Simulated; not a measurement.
# CaF6Ti, PBE +U: a self-consistent calculation at fixed positions

Program: an electronic-structure code (development build), plane waves with its own PAW datasets. The cell is strained, with displaced atoms. It was generated, and needn't be a real material.

## Input

Lengths are in Å, energies in eV and positions fractional. Keys for the starting density, mixing and convergence are left out.

```yaml
crystal:
  lattice:
    - [2.867381, 1.728428, 4.705785]
    - [-3.0115, 1.718447, 4.797568]
    - [-2.948084, -5.172533, 0.044909]
  atoms:
    - { symbol: Ca, position: [0.025388, 0.467858, 0.493608] }
    - { symbol: F, position: [0.459805, 0.691928, 0.221211] }
    - { symbol: F, position: [0.968072, 0.243178, 0.717521] }
    - { symbol: F, position: [0.956961, 0.225139, 0.26305] }
    - { symbol: F, position: [0.519065, 0.282145, 0.726879] }
    - { symbol: F, position: [0.061493, 0.737377, 0.769554] }
    - { symbol: F, position: [0.052835, 0.752392, 0.309173] }
    - { symbol: Ti, position: [0.966572, 0.013255, 0.003956] }
kpoints:
  mp_grid: { grid: [5, 4, 4], shift: [0.0, 0.5, 0.5] }
magnetization:
  spin_polarized: true
scf:
  occupations: { method: fermi_dirac }
hamiltonian:
  pseudopotentials: { kind: paw }
  xc: pbe
  hubbard:
    projectors: all-electron-ortho-atomic
    sites: [{ species: Ti, l: d, u_eff: 6.76 }]
basis:
  ecutwfc: 420
```

## Result

- Free energy: -9170.9479 eV per cell, -1146.3685 eV per atom (its zero depends on the PAW datasets)
- Energy extrapolated to zero smearing: -9170.9479 eV per cell
- Valence electrons: 64
- k-points at the start of the run: 40
- Spin: collinear, with every site's spin moment under 0.01 μB

Electrons near each atom are the smooth valence density's integral over a sphere (radii in Å: Ca 1.40, F 0.96, Ti 1.40). The spheres may overlap, only waves up to 11 Å⁻¹ are summed, and the values aren't ionic charges.

| Atom | Electrons |
|---|---|
| Ca 1 | 8.91 |
| F 2 | 6.67 |
| F 3 | 6.69 |
| F 4 | 6.73 |
| F 5 | 6.75 |
| F 6 | 6.66 |
| F 7 | 6.70 |
| Ti 8 | 10.73 |

Eigenvalues of the Hubbard occupation matrices (spin up; spin down):

- Ti 8 3d: 0.09 0.11 0.12 0.25 0.27; 0.09 0.11 0.12 0.25 0.27

Long-wave Fourier components of the smooth valence density, as its integral over the cell times exp(-iG·r), in electrons:

| h k l | d, Å | Re | Im |
|---|---|---|---|
| 0 0 1 | 4.857 | -1.75 | -0.17 |
| 0 1 0 | 4.845 | -1.20 | -2.36 |
| 1 0 -1 | 4.774 | -0.71 | 2.96 |
| 1 1 0 | 4.750 | 15.7 | 1.72 |
| 0 1 1 | 4.210 | 26.2 | 2.66 |
| 1 1 -1 | 4.184 | 25.6 | 2.62 |
| 1 0 0 | 4.095 | 26.6 | -1.69 |
| 1 0 -2 | 2.976 | 1.65 | -4.97 |
| 0 1 -1 | 2.968 | 1.86 | 2.72 |
| 1 2 0 | 2.959 | -0.16 | 2.09 |
| 1 -1 -1 | 2.938 | 1.26 | 2.67 |
| 1 1 1 | 2.932 | 2.15 | -2.60 |
| 2 1 -1 | 2.887 | 1.13 | 2.33 |
| 1 1 -2 | 2.542 | -3.36 | 1.47 |

This state isn't known to be the ground state.
